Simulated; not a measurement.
# NdS2Rb, PBE: a self-consistent calculation at fixed positions

Program: an electronic-structure code (development build), plane waves with its own PAW datasets. The cell is strained, with displaced atoms. It was generated, and needn't be a real material.

## Input

Lengths are in Å, energies in eV and positions fractional. Keys for the starting density, mixing and convergence are left out.

```yaml
crystal:
  lattice:
    - [2.06033, 3.543182, 0.057381]
    - [-2.241199, 3.647607, 0.06819]
    - [-2.200578, 1.38259, 7.413025]
  atoms:
    - { symbol: Nd, position: [0.500828, 0.996455, 0.494471] }
    - { symbol: S, position: [0.252809, 0.524538, 0.694364] }
    - { symbol: S, position: [0.756681, 0.497844, 0.294738] }
    - { symbol: Rb, position: [0.988606, 0.02476, 0.989759] }
kpoints:
  mp_grid: { grid: [5, 5, 3], shift: [0.5, 0.5, 0.0] }
magnetization:
  spin_polarized: false
scf:
  occupations: { method: gaussian, width: 0.2218 }
  lower_state_search: "off"
hamiltonian:
  pseudopotentials: { kind: paw }
  xc: pbe
basis:
  ecutwfc: 420
```

## Result

- Free energy: -12407.8988 eV per cell, -3101.9747 eV per atom (its zero depends on the PAW datasets)
- Energy extrapolated to zero smearing: -12407.6240 eV per cell
- Valence electrons: 35
- k-points at the start of the run: 38
- Spin: not polarised

Electrons near each atom are the smooth valence density's integral over a sphere (radii in Å: Nd 1.40, S 1.32, Rb 1.40). The spheres may overlap, only waves up to 11 Å⁻¹ are summed, and the values aren't ionic charges.

| Atom | Electrons |
|---|---|
| Nd 1 | 11.48 |
| S 2 | 5.37 |
| S 3 | 5.35 |
| Rb 4 | 7.49 |

Long-wave Fourier components of the smooth valence density, as its integral over the cell times exp(-iG·r), in electrons:

| h k l | d, Å | Re | Im |
|---|---|---|---|
| 0 0 1 | 7.383 | -7.68 | -0.04 |
| 0 1 1 | 3.730 | -1.21 | -1.02 |
| 0 0 2 | 3.692 | 7.49 | 0.83 |
| 1 0 0 | 3.571 | -2.71 | 0.40 |
| 0 1 0 | 3.546 | 5.93 | -0.11 |
| 1 1 0 | 3.525 | -2.25 | -0.61 |
| 1 1 1 | 3.451 | 6.08 | 0.74 |
| 1 0 -1 | 3.418 | 6.16 | 0.14 |
| 0 1 2 | 3.149 | 16.4 | 0.50 |
| 1 0 1 | 3.044 | 16.2 | 0.79 |
| 1 1 -1 | 2.965 | 15.4 | -1.38 |
| 0 1 -1 | 2.841 | -0.44 | -0.97 |
| 1 1 2 | 2.838 | 0.33 | -0.45 |
| 1 0 -2 | 2.779 | 0.49 | -0.03 |

This state isn't known to be the ground state.
